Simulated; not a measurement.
# Tb2Ge2, PBE: a self-consistent calculation at fixed positions

Program: an electronic-structure code (development build), plane waves with its own PAW datasets. The cell matches entry 1539234 of the Crystallography Open Database, at 1.010 times its volume per atom.

## Input

Lengths are in Å, energies in eV and positions fractional. Keys for the starting density, mixing and convergence are left out.

```yaml
crystal:
  lattice:
    - [2.14693838, 5.35289927, 0.0]
    - [2.14693838, -5.35289927, 0.0]
    - [0.0, 0.0, -3.93200729]
  atoms:
    - { symbol: Tb, position: [0.1413, 0.8587, 0.75], spin: 6.0 }
    - { symbol: Tb, position: [0.8587, 0.1413, 0.25], spin: 6.0 }
    - { symbol: Ge, position: [0.422, 0.578, 0.75] }
    - { symbol: Ge, position: [0.578, 0.422, 0.25] }
kpoints:
  mp_grid: { grid: [5, 5, 5], shift: [0.0, 0.0, 0.0] }
magnetization:
  spin_polarized: true
scf:
  occupations: { method: fermi_dirac }
hamiltonian:
  pseudopotentials: { kind: paw }
  xc: pbe
basis:
  ecutwfc: 420
```

## Result

- Free energy: -28480.8087 eV per cell, -7120.2022 eV per atom (its zero depends on the PAW datasets)
- Energy extrapolated to zero smearing: -28480.6006 eV per cell
- Valence electrons: 66
- k-points at the start of the run: 27
- Spin: collinear
- Total spin moment of the cell: about 12.2 μB

Electrons near each atom are the smooth valence density's integral over a sphere (radii in Å: Tb 1.40, Ge 1.40). The spheres may overlap, only waves up to 11 Å⁻¹ are summed, and the values aren't ionic charges. The spin moments are the program's own, from other spheres that don't overlap.

| Atom | Electrons | Spin moment, μB |
|---|---|---|
| Tb 1 | 16.79 | 5.92 |
| Tb 2 | 16.79 | 5.92 |
| Ge 3 | 13.13 | -0.02 |
| Ge 4 | 13.13 | -0.02 |

Long-wave Fourier components of the smooth valence density, as its integral over the cell times exp(-iG·r), in electrons:

| h k l | d, Å | Re | Im |
|---|---|---|---|
| 1 -1 0 | 5.353 | 7.22 | 0.00 |
| 0 1 0 | 3.985 | -2.12 | 0.00 |
| 1 0 0 | 3.985 | -2.12 | 0.00 |
| 1 -1 1 | 3.169 | 6.79 | 0.00 |
| 1 -1 -1 | 3.169 | -6.79 | 0.00 |
| 0 1 1 | 2.799 | -25.6 | 0.00 |
| 0 1 -1 | 2.799 | 25.6 | 0.00 |
| 1 0 1 | 2.799 | 25.6 | 0.00 |
| 1 0 -1 | 2.799 | -25.6 | 0.00 |
| 1 -2 0 | 2.744 | -20.8 | 0.00 |
| 2 -1 0 | 2.744 | -20.8 | 0.00 |
| 2 -2 0 | 2.676 | -26.2 | 0.00 |
| 1 -2 1 | 2.251 | 24.0 | 0.00 |
| 1 -2 -1 | 2.251 | -24.0 | 0.00 |

This state isn't known to be the ground state. An open f shell has many self-consistent states, and a run often ends in a higher one.
